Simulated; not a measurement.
# Tl3Ta, BLYP: a self-consistent calculation at fixed positions

Program: an electronic-structure code (development build), plane waves with its own PAW datasets. The cell is a known structure type with other elements put in, then strained and with its atoms displaced. It was generated, and needn't be a real material.

## Input

Lengths are in Å, energies in eV and positions fractional. Keys for the starting density, mixing and convergence are left out.

```yaml
crystal:
  lattice:
    - [4.849097, -0.003393, 0.024368]
    - [-0.003393, 4.739603, 0.004671]
    - [0.024368, 0.004671, 4.787583]
  atoms:
    - { symbol: Tl, position: [0.996211, 0.520328, 0.556605] }
    - { symbol: Tl, position: [0.536858, 0.984323, 0.46936] }
    - { symbol: Tl, position: [0.534056, 0.527989, 0.010844] }
    - { symbol: Ta, position: [0.98209, 0.982383, 0.988433] }
kpoints:
  mp_grid: { grid: [4, 4, 4], shift: [0.0, 0.0, 0.5] }
magnetization:
  spin_polarized: false
scf:
  occupations: { method: methfessel_paxton, width: 0.1011 }
  lower_state_search: "off"
hamiltonian:
  pseudopotentials: { kind: paw }
  xc: blyp
basis:
  ecutwfc: 420
```

## Result

- Free energy: -44368.5315 eV per cell, -11092.1329 eV per atom (its zero depends on the PAW datasets)
- Energy extrapolated to zero smearing: -44368.5321 eV per cell
- Valence electrons: 52
- k-points at the start of the run: 32
- Spin: not polarised

Electrons near each atom are the smooth valence density's integral over a sphere (radii in Å: Tl 1.40, Ta 1.40). The spheres may overlap, only waves up to 11 Å⁻¹ are summed, and the values aren't ionic charges.

| Atom | Electrons |
|---|---|
| Tl 1 | 11.34 |
| Tl 2 | 11.32 |
| Tl 3 | 11.33 |
| Ta 4 | 10.81 |

Long-wave Fourier components of the smooth valence density, as its integral over the cell times exp(-iG·r), in electrons:

| h k l | d, Å | Re | Im |
|---|---|---|---|
| 1 0 0 | 4.849 | 0.18 | 5.73 |
| 0 0 1 | 4.787 | 0.50 | 1.59 |
| 0 1 0 | 4.740 | -0.12 | 5.00 |
| 1 0 1 | 3.424 | 0.12 | 5.89 |
| 1 -1 0 | 3.392 | 0.01 | 1.08 |
| 1 0 -1 | 3.390 | -0.55 | -4.63 |
| 1 1 0 | 3.387 | -1.17 | 0.60 |
| 0 1 1 | 3.372 | -0.96 | -2.55 |
| 0 1 -1 | 3.365 | -0.60 | 3.60 |
| 1 1 1 | 2.776 | 23.2 | -3.42 |
| 1 -1 1 | 2.775 | 24.6 | -2.36 |
| 1 -1 -1 | 2.760 | 23.0 | -0.31 |
| 1 1 -1 | 2.754 | 23.7 | -1.49 |
| 2 0 0 | 2.425 | 19.4 | -3.15 |

This state isn't known to be the ground state.
